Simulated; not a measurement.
# Mn, PBE: a self-consistent calculation at fixed positions

Program: an electronic-structure code (development build), plane waves with its own PAW datasets. The system is an isolated atom, molecule or cluster in a periodic box.

## Input

Lengths are in Å, energies in eV and positions fractional. Keys for the starting density, mixing and convergence are left out.

```yaml
crystal:
  lattice:
    - [5.343551, 0.0, 0.0]
    - [0.0, 5.60506, 0.0]
    - [0.0, 0.0, 8.460913]
  atoms:
    - { symbol: Mn, position: [0.705189, 0.70895, 0.215036] }
kpoints:
  mp_grid: { grid: [1, 1, 1], shift: [0.0, 0.0, 0.0] }
magnetization:
  spin_polarized: false
scf:
  occupations: { method: fermi_dirac }
  lower_state_search: "off"
hamiltonian:
  pseudopotentials: { kind: paw }
  xc: pbe
basis:
  ecutwfc: 420
```

## Result

- Free energy: -3891.3720 eV per cell, -3891.3720 eV per atom (its zero depends on the PAW datasets)
- Energy extrapolated to zero smearing: -3890.9753 eV per cell
- Valence electrons: 15
- k-points at the start of the run: 1
- Spin: not polarised

Electrons near each atom are the smooth valence density's integral over a sphere (radii in Å: Mn 1.40). The spheres may overlap, only waves up to 11 Å⁻¹ are summed, and the values aren't ionic charges.

| Atom | Electrons |
|---|---|
| Mn 1 | 13.61 |

Long-wave Fourier components of the smooth valence density, as its integral over the cell times exp(-iG·r), in electrons:

| h k l | d, Å | Re | Im |
|---|---|---|---|
| 0 0 1 | 8.461 | 3.08 | -13.8 |
| 0 1 0 | 5.605 | -3.33 | 12.6 |
| 1 0 0 | 5.344 | -3.57 | 12.4 |
| 0 1 1 | 4.673 | 11.1 | 5.73 |
| 0 1 -1 | 4.673 | -12.5 | -0.48 |
| 1 0 1 | 4.518 | 10.8 | 5.91 |
| 1 0 -1 | 4.518 | -12.3 | -0.76 |
| 0 0 2 | 4.231 | -11.0 | -5.18 |
| 1 1 0 | 3.868 | -9.96 | -5.96 |
| 1 -1 0 | 3.868 | 11.6 | 0.27 |
| 1 1 1 | 3.518 | -7.69 | 8.11 |
| 1 1 -1 | 3.518 | 3.51 | -10.6 |
| 1 -1 1 | 3.518 | 2.69 | -10.8 |
| 1 -1 -1 | 3.518 | 2.18 | 11.0 |

This state isn't known to be the ground state.
